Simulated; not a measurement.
# Se4HgIn2, a composed functional: a self-consistent calculation at fixed positions

Program: an electronic-structure code (development build), plane waves with its own PAW datasets. The cell is strained, with displaced atoms. It was generated, and needn't be a real material.

## Input

Lengths are in Å, energies in eV and positions fractional. Keys for the starting density, mixing and convergence are left out.

```yaml
crystal:
  lattice:
    - [0.272462, 5.717899, 0.157561]
    - [5.601079, 0.272462, 0.005875]
    - [2.930757, 2.833902, -5.725108]
  atoms:
    - { symbol: Se, position: [0.368968, 0.384036, 0.707875] }
    - { symbol: Se, position: [0.557933, 0.048886, 0.295461] }
    - { symbol: Se, position: [0.846183, 0.852791, 0.722034] }
    - { symbol: Se, position: [0.167515, 0.601016, 0.223413] }
    - { symbol: Hg, position: [0.034369, 0.996275, 0.051989] }
    - { symbol: In, position: [0.719606, 0.250171, 0.492651] }
    - { symbol: In, position: [0.515204, 0.520667, 0.974642] }
kpoints:
  mp_grid: { grid: [4, 4, 3], shift: [0.0, 0.0, 0.0] }
magnetization:
  spin_polarized: false
scf:
  occupations: { method: fermi_dirac }
  lower_state_search: "off"
hamiltonian:
  pseudopotentials: { kind: paw }
  xc:
    exchange: { pbe: { weight: 1.0, kappa: 0.508, mu: 0.1202 } }
    correlation: { pbe: { weight: 1.0, beta: 0.0891 } }
basis:
  ecutwfc: 420
```

## Result

- Free energy: -46266.8951 eV per cell, -6609.5564 eV per atom (its zero depends on the PAW datasets)
- Energy extrapolated to zero smearing: -46266.8929 eV per cell
- Valence electrons: 110
- k-points at the start of the run: 26
- Spin: not polarised

Electrons near each atom are the smooth valence density's integral over a sphere (radii in Å: Se 1.40, Hg 1.40, In 1.40). The spheres may overlap, only waves up to 11 Å⁻¹ are summed, and the values aren't ionic charges.

| Atom | Electrons |
|---|---|
| Se 1 | 15.20 |
| Se 2 | 14.97 |
| Se 3 | 15.26 |
| Se 4 | 15.49 |
| Hg 5 | 18.77 |
| In 6 | 11.77 |
| In 7 | 11.84 |

Long-wave Fourier components of the smooth valence density, as the integral over the cell of the density times exp(-iG·r), in electrons:

| h k l | d, Å | Re | Im |
|---|---|---|---|
| 0 0 1 | 5.800 | 8.42 | -4.18 |
| 1 0 0 | 5.225 | -3.64 | 1.79 |
| 0 1 1 | 5.034 | 2.82 | 4.60 |
| 0 1 0 | 5.026 | 6.46 | -2.67 |
| 1 0 1 | 5.002 | 3.63 | -17.6 |
| 1 1 1 | 4.191 | 13.1 | -11.8 |
| 1 -1 0 | 3.807 | 15.4 | 2.56 |
| 1 1 0 | 3.462 | 18.6 | 39.6 |
| 1 1 2 | 3.336 | 44.1 | -48.6 |
| 1 0 -1 | 3.284 | 18.6 | -10.2 |
| 1 -1 -1 | 3.240 | 21.8 | -41.9 |
| 0 1 2 | 3.181 | 7.28 | -11.6 |
| 0 1 -1 | 3.176 | -0.04 | 19.7 |
| 1 -1 1 | 3.128 | 26.2 | 39.2 |

This state isn't known to be the ground state.
